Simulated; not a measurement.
# PbTiO8DyBaMn2, PBE: a self-consistent calculation at fixed positions

Program: an electronic-structure code (development build), plane waves with its own PAW datasets. The cell is a stack of two films. It was generated, and needn't be a real material.

## Input

Lengths are in Å, energies in eV and positions fractional. Keys for the starting density, mixing and convergence are left out.

```yaml
crystal:
  lattice:
    - [3.992509, 0.052653, -0.042581]
    - [-0.052736, -4.012629, 0.00867]
    - [-0.127104, -0.025841, 11.961119]
  atoms:
    - { symbol: Pb, position: [0.893371, 0.193876, 0.071496] }
    - { symbol: Ti, position: [0.399099, 0.747364, 0.259237] }
    - { symbol: O, position: [0.374869, 0.213083, 0.259068] }
    - { symbol: O, position: [0.869245, 0.717047, 0.256232] }
    - { symbol: O, position: [0.357592, 0.677035, 0.081999] }
    - { symbol: Dy, position: [0.641694, 0.601096, 0.929996] }
    - { symbol: Ba, position: [0.633708, 0.559592, 0.603019] }
    - { symbol: Mn, position: [0.161942, 0.08855, 0.778331] }
    - { symbol: Mn, position: [0.14179, 0.083037, 0.445054] }
    - { symbol: O, position: [0.146706, 0.081495, 0.608341] }
    - { symbol: O, position: [0.665188, 0.057524, 0.807681] }
    - { symbol: O, position: [0.645631, 0.068372, 0.419645] }
    - { symbol: O, position: [0.146543, 0.575388, 0.799732] }
    - { symbol: O, position: [0.141325, 0.595472, 0.413109] }
kpoints:
  mp_grid: { grid: [5, 5, 2], shift: [0.0, 0.0, 0.0] }
magnetization:
  spin_polarized: false
scf:
  occupations: { method: fermi_dirac }
  lower_state_search: "off"
hamiltonian:
  pseudopotentials: { kind: paw }
  xc: pbe
basis:
  ecutwfc: 420
```

## Result

- Free energy: -43297.8063 eV per cell, -3092.7004 eV per atom (its zero depends on the PAW datasets)
- Energy extrapolated to zero smearing: -43297.2628 eV per cell
- Valence electrons: 134
- k-points at the start of the run: 26
- Spin: not polarised

Electrons near each atom are the smooth valence density's integral over a sphere (radii in Å: Pb 1.40, Ti 1.40, O 0.95, Dy 1.40, Ba 1.40, Mn 1.40). The spheres may overlap, only waves up to 11 Å⁻¹ are summed, and the values aren't ionic charges.

| Atom | Electrons |
|---|---|
| Pb 1 | 11.94 |
| Ti 2 | 11.52 |
| O 3 | 5.61 |
| O 4 | 5.60 |
| O 5 | 5.58 |
| Dy 6 | 18.14 |
| Ba 7 | 7.37 |
| Mn 8 | 14.79 |
| Mn 9 | 14.81 |
| O 10 | 5.62 |
| O 11 | 5.62 |
| O 12 | 5.54 |
| O 13 | 5.61 |
| O 14 | 5.57 |

Long-wave Fourier components of the smooth valence density, as its integral over the cell times exp(-iG·r), in electrons:

| h k l | d, Å | Re | Im |
|---|---|---|---|
| 0 0 1 | 11.959 | 3.91 | 0.07 |
| 0 0 2 | 5.979 | -2.51 | 19.2 |
| 0 1 0 | 4.012 | 9.47 | 1.81 |
| 1 0 0 | 3.991 | 1.55 | -10.4 |
| 0 0 3 | 3.986 | -7.57 | -7.69 |
| 1 0 -1 | 3.810 | -7.32 | 14.2 |
| 0 1 1 | 3.808 | -9.69 | 9.20 |
| 0 1 -1 | 3.799 | -25.2 | 6.82 |
| 1 0 1 | 3.762 | -12.1 | 24.6 |
| 1 0 -2 | 3.352 | 1.66 | 18.5 |
| 0 1 2 | 3.337 | -12.8 | -3.65 |
| 0 1 -2 | 3.325 | -1.83 | -5.01 |
| 1 0 2 | 3.287 | 2.87 | 11.4 |
| 0 0 4 | 2.990 | 10.1 | -3.33 |

This state isn't known to be the ground state.
